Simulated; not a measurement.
# Cr5Er, r2SCAN: a self-consistent calculation at fixed positions

Program: an electronic-structure code (development build), plane waves with its own PAW datasets. The cell is a known structure type with other elements put in, at an estimated volume. It was generated, and needn't be a real material.

## Input

Lengths are in Å, energies in eV and positions fractional. Keys for the starting density, mixing and convergence are left out.

```yaml
crystal:
  lattice:
    - [5.06010333, 0.0, 0.0]
    - [-2.53005167, 4.38218296, 0.0]
    - [0.0, 0.0, 4.13063338]
  atoms:
    - { symbol: Cr, position: [0.3333, 0.6667, 0.0] }
    - { symbol: Cr, position: [0.6666, 0.3333, 0.0] }
    - { symbol: Cr, position: [0.5, 0.0, 0.5] }
    - { symbol: Cr, position: [0.5, 0.5, 0.5] }
    - { symbol: Cr, position: [0.0, 0.5, 0.5] }
    - { symbol: Er, position: [0.0, 0.0, 0.0] }
kpoints:
  mp_grid: { grid: [4, 4, 4], shift: [0.0, 0.0, 0.0] }
magnetization:
  spin_polarized: false
scf:
  occupations: { method: fermi_dirac, width: 0.0146 }
  lower_state_search: standard
hamiltonian:
  pseudopotentials: { kind: paw }
  xc: r2scan
basis:
  ecutwfc: 500
```

## Result

- Free energy: -29005.9539 eV per cell, -4834.3256 eV per atom (its zero depends on the PAW datasets)
- Energy extrapolated to zero smearing: -29005.9431 eV per cell
- Valence electrons: 92
- k-points at the start of the run: 21
- Spin: not polarised

Electrons near each atom are the smooth valence density's integral over a sphere (radii in Å: Cr 1.40, Er 1.40). The spheres may overlap, only waves up to 11 Å⁻¹ are summed, and the values aren't ionic charges.

| Atom | Electrons |
|---|---|
| Cr 1 | 13.65 |
| Cr 2 | 13.65 |
| Cr 3 | 13.69 |
| Cr 4 | 13.68 |
| Cr 5 | 13.68 |
| Er 6 | 20.05 |

Long-wave Fourier components of the smooth valence density, as its integral over the cell times exp(-iG·r), in electrons:

| h k l | d, Å | Re | Im |
|---|---|---|---|
| 0 1 0 | 4.382 | -5.22 | 0.00 |
| 1 0 0 | 4.382 | -5.22 | 0.00 |
| 1 -1 0 | 4.382 | -5.22 | 0.00 |
| 0 0 1 | 4.131 | 6.07 | 0.00 |
| 0 1 1 | 3.006 | 14.5 | 0.00 |
| 0 1 -1 | 3.006 | 14.5 | 0.00 |
| 1 0 1 | 3.006 | 14.5 | 0.00 |
| 1 0 -1 | 3.006 | 14.5 | 0.00 |
| 1 -1 1 | 3.006 | 14.5 | 0.00 |
| 1 -1 -1 | 3.006 | 14.5 | 0.00 |
| 1 1 0 | 2.530 | 21.1 | 0.01 |
| 1 -2 0 | 2.530 | 21.1 | 0.01 |
| 2 -1 0 | 2.530 | 21.1 | 0.01 |
| 0 2 0 | 2.191 | 25.6 | 0.00 |

This state isn't known to be the ground state.
